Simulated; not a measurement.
# F6ReHg, PBE with spin-orbit coupling: a self-consistent calculation at fixed positions

Program: an electronic-structure code (development build), plane waves with its own PAW datasets. The cell is a known structure type with other elements put in, at an estimated volume. It was generated, and needn't be a real material.

## Input

Lengths are in Å, energies in eV and positions fractional. Keys for the starting density, mixing and convergence are left out.

```yaml
crystal:
  lattice:
    - [5.234631, 0.0, 0.0]
    - [-2.617315, 4.533325, 0.0]
    - [0.0, -3.022213, 4.853875]
  atoms:
    - { symbol: F, position: [0.2385, 0.857, 0.7855] }
    - { symbol: F, position: [0.9285, 0.167, 0.7855] }
    - { symbol: F, position: [0.6185, 0.547, 0.7855] }
    - { symbol: F, position: [0.7615, 0.143, 0.2145] }
    - { symbol: F, position: [0.0715, 0.833, 0.2145] }
    - { symbol: F, position: [0.3815, 0.453, 0.2145] }
    - { symbol: Re, position: [0.0, 0.0, 0.0] }
    - { symbol: Hg, position: [0.5, 0.0, 0.5] }
kpoints:
  mp_grid: { grid: [4, 5, 4], shift: [0.5, 0.0, 0.0] }
magnetization:
  noncollinear: true
  spin_orbit: true
scf:
  occupations: { method: fermi_dirac }
hamiltonian:
  pseudopotentials: { kind: paw_fr }
  xc: pbe
basis:
  ecutwfc: 420
```

## Result

- Free energy: -29596.0774 eV per cell, -3699.5097 eV per atom (its zero depends on the PAW datasets)
- Energy extrapolated to zero smearing: -29595.9752 eV per cell
- Valence electrons: 77
- k-points at the start of the run: 40
- Spin: spinor wavefunctions, with every site's spin moment under 0.01 μB

Electrons near each atom are the smooth valence density's integral over a sphere (radii in Å: F 0.96, Re 1.40, Hg 1.40). The spheres may overlap, only waves up to 11 Å⁻¹ are summed, and the values aren't ionic charges.

| Atom | Electrons |
|---|---|
| F 1 | 6.73 |
| F 2 | 6.73 |
| F 3 | 6.73 |
| F 4 | 6.73 |
| F 5 | 6.73 |
| F 6 | 6.73 |
| Re 7 | 14.36 |
| Hg 8 | 18.44 |

Long-wave Fourier components of the smooth valence density, as its integral over the cell times exp(-iG·r), in electrons:

| h k l | d, Å | Re | Im |
|---|---|---|---|
| 0 0 1 | 4.854 | 3.54 | 0.00 |
| 1 0 0 | 4.328 | -1.95 | 0.00 |
| 1 -1 0 | 4.328 | -1.95 | 0.00 |
| 0 1 -1 | 4.328 | -1.95 | 0.00 |
| 0 1 0 | 3.848 | 26.5 | 0.00 |
| 1 0 -1 | 3.848 | 26.5 | 0.00 |
| 1 -1 1 | 3.848 | 26.5 | 0.00 |
| 1 0 1 | 2.838 | 18.9 | 0.00 |
| 1 -1 -1 | 2.838 | 18.9 | 0.00 |
| 0 1 -2 | 2.838 | 18.9 | 0.00 |
| 1 1 -1 | 2.617 | 3.35 | 0.00 |
| 1 -2 1 | 2.617 | 3.35 | 0.00 |
| 2 -1 0 | 2.617 | 3.35 | 0.00 |
| 0 1 1 | 2.450 | -5.57 | 0.00 |

A later search on this cell and these settings reached a state 62 meV per atom lower, so the state above isn't the ground state.
